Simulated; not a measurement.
# Bi2Ga2Se4, r2SCAN: a self-consistent calculation at fixed positions

Program: an electronic-structure code (development build), plane waves with its own PAW datasets. The cell is a known structure type with other elements put in, at an estimated volume. It was generated, and needn't be a real material.

## Input

Lengths are in Å, energies in eV and positions fractional. Keys for the starting density, mixing and convergence are left out.

```yaml
crystal:
  lattice:
    - [0.0, 0.0, 6.391119]
    - [4.01026, -4.01026, 3.195559]
    - [4.01026, 4.01026, -3.195559]
  atoms:
    - { symbol: Bi, position: [0.25, 0.0, 0.0] }
    - { symbol: Bi, position: [0.75, 0.0, 0.0] }
    - { symbol: Ga, position: [0.75, 0.5, 0.5] }
    - { symbol: Ga, position: [0.25, 0.5, 0.5] }
    - { symbol: Se, position: [0.657, 0.5, 0.814] }
    - { symbol: Se, position: [0.157, 0.186, 0.5] }
    - { symbol: Se, position: [0.343, 0.5, 0.186] }
    - { symbol: Se, position: [0.843, 0.814, 0.5] }
kpoints:
  mp_grid: { grid: [4, 3, 3], shift: [0.0, 0.5, 0.5] }
magnetization:
  spin_polarized: false
scf:
  occupations: { method: methfessel_paxton, width: 0.0208 }
  lower_state_search: "off"
hamiltonian:
  pseudopotentials: { kind: paw }
  xc: r2scan
basis:
  ecutwfc: 500
```

## Result

- Free energy: -54316.7463 eV per cell, -6789.5933 eV per atom (its zero depends on the PAW datasets)
- Energy extrapolated to zero smearing: -54316.7462 eV per cell
- Valence electrons: 120
- k-points at the start of the run: 14
- Spin: not polarised

Electrons near each atom are the smooth valence density's integral over a sphere (radii in Å: Bi 1.40, Ga 1.40, Se 1.40). The spheres may overlap, only waves up to 11 Å⁻¹ are summed, and the values aren't ionic charges.

| Atom | Electrons |
|---|---|
| Bi 1 | 12.59 |
| Bi 2 | 12.59 |
| Ga 3 | 12.25 |
| Ga 4 | 12.25 |
| Se 5 | 15.08 |
| Se 6 | 15.08 |
| Se 7 | 15.08 |
| Se 8 | 15.08 |

Long-wave Fourier components of the smooth valence density, as its integral over the cell times exp(-iG·r), in electrons:

| h k l | d, Å | Re | Im |
|---|---|---|---|
| 0 0 1 | 5.671 | -15.8 | 0.00 |
| 0 1 0 | 5.671 | -15.8 | 0.00 |
| 0 1 1 | 4.010 | 21.0 | 0.00 |
| 0 1 -1 | 4.010 | 21.0 | 0.00 |
| 2 1 -1 | 3.196 | 10.3 | 0.00 |
| 1 0 -2 | 3.128 | 34.4 | 0.00 |
| 1 1 1 | 3.128 | 34.3 | 0.00 |
| 1 1 -2 | 3.128 | -34.4 | 0.00 |
| 1 2 0 | 3.128 | -34.4 | 0.00 |
| 1 -1 -1 | 3.128 | -34.3 | 0.00 |
| 1 0 1 | 3.128 | -34.4 | 0.00 |
| 1 2 -1 | 3.128 | 34.4 | 0.00 |
| 1 -1 0 | 3.128 | 34.4 | 0.00 |
| 0 0 2 | 2.836 | 38.7 | 0.00 |

This state isn't known to be the ground state.
